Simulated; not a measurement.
# Sn3Pd3Mn3, LDA with spin-orbit coupling: a self-consistent calculation at fixed positions

Program: an electronic-structure code (development build), plane waves with its own PAW datasets. The cell is a known structure type with other elements put in, at an estimated volume. It was generated, and needn't be a real material.

## Input

Lengths are in Å, energies in eV and positions fractional. Keys for the starting density, mixing and convergence are left out.

```yaml
crystal:
  lattice:
    - [3.464178, 6.000129, 0.0]
    - [-3.464178, 6.000129, 0.0]
    - [0.0, 0.0, 3.732901]
  atoms:
    - { symbol: Sn, position: [0.3333, 0.3334, 0.0] }
    - { symbol: Sn, position: [0.6667, 0.6666, 0.0] }
    - { symbol: Sn, position: [0.0, 0.0, 0.5] }
    - { symbol: Pd, position: [0.2589, 0.7411, 0.0] }
    - { symbol: Pd, position: [0.7411, 0.0, 0.0] }
    - { symbol: Pd, position: [0.0, 0.2589, 0.0] }
    - { symbol: Mn, position: [0.5914, 0.4086, 0.5] }
    - { symbol: Mn, position: [0.4086, 0.0, 0.5] }
    - { symbol: Mn, position: [0.0, 0.5914, 0.5] }
kpoints:
  mp_grid: { grid: [3, 3, 5], shift: [0.0, 0.0, 0.5] }
magnetization:
  noncollinear: true
  spin_orbit: true
scf:
  occupations: { method: gaussian, width: 0.0223 }
hamiltonian:
  pseudopotentials: { kind: paw_fr }
  xc: lda
basis:
  ecutwfc: 420
```

## Result

- Free energy: -49705.0898 eV per cell, -5522.7878 eV per atom (its zero depends on the PAW datasets)
- Energy extrapolated to zero smearing: -49705.0853 eV per cell
- Valence electrons: 141
- k-points at the start of the run: 12
- Spin: spinor wavefunctions, with every site's spin moment under 0.01 μB

Electrons near each atom are the smooth valence density's integral over a sphere (radii in Å: Sn 1.40, Pd 1.40, Mn 1.40). The spheres may overlap, only waves up to 11 Å⁻¹ are summed, and the values aren't ionic charges.

| Atom | Electrons |
|---|---|
| Sn 1 | 12.51 |
| Sn 2 | 12.51 |
| Sn 3 | 12.65 |
| Pd 4 | 17.46 |
| Pd 5 | 17.46 |
| Pd 6 | 17.46 |
| Mn 7 | 14.19 |
| Mn 8 | 14.19 |
| Mn 9 | 14.19 |

Long-wave Fourier components of the smooth valence density, as its integral over the cell times exp(-iG·r), in electrons:

| h k l | d, Å | Re | Im |
|---|---|---|---|
| 0 1 0 | 6.000 | 5.03 | 0.00 |
| 1 0 0 | 6.000 | 5.04 | 0.00 |
| 1 1 0 | 6.000 | 5.04 | 0.00 |
| 0 0 1 | 3.733 | 15.0 | 0.00 |
| 1 -1 0 | 3.464 | -1.21 | 4.68 |
| 1 2 0 | 3.464 | -1.21 | 4.68 |
| 2 1 0 | 3.464 | -1.21 | -4.68 |
| 0 1 1 | 3.170 | 0.98 | 0.00 |
| 0 1 -1 | 3.170 | 0.98 | 0.00 |
| 1 0 1 | 3.170 | 0.99 | 0.00 |
| 1 0 -1 | 3.170 | 0.99 | 0.00 |
| 1 1 1 | 3.170 | 0.99 | 0.00 |
| 1 1 -1 | 3.170 | 0.99 | 0.00 |
| 0 2 0 | 3.000 | 7.37 | 0.00 |

A later search on this cell and these settings reached a lower state, so the state above isn't the ground state.
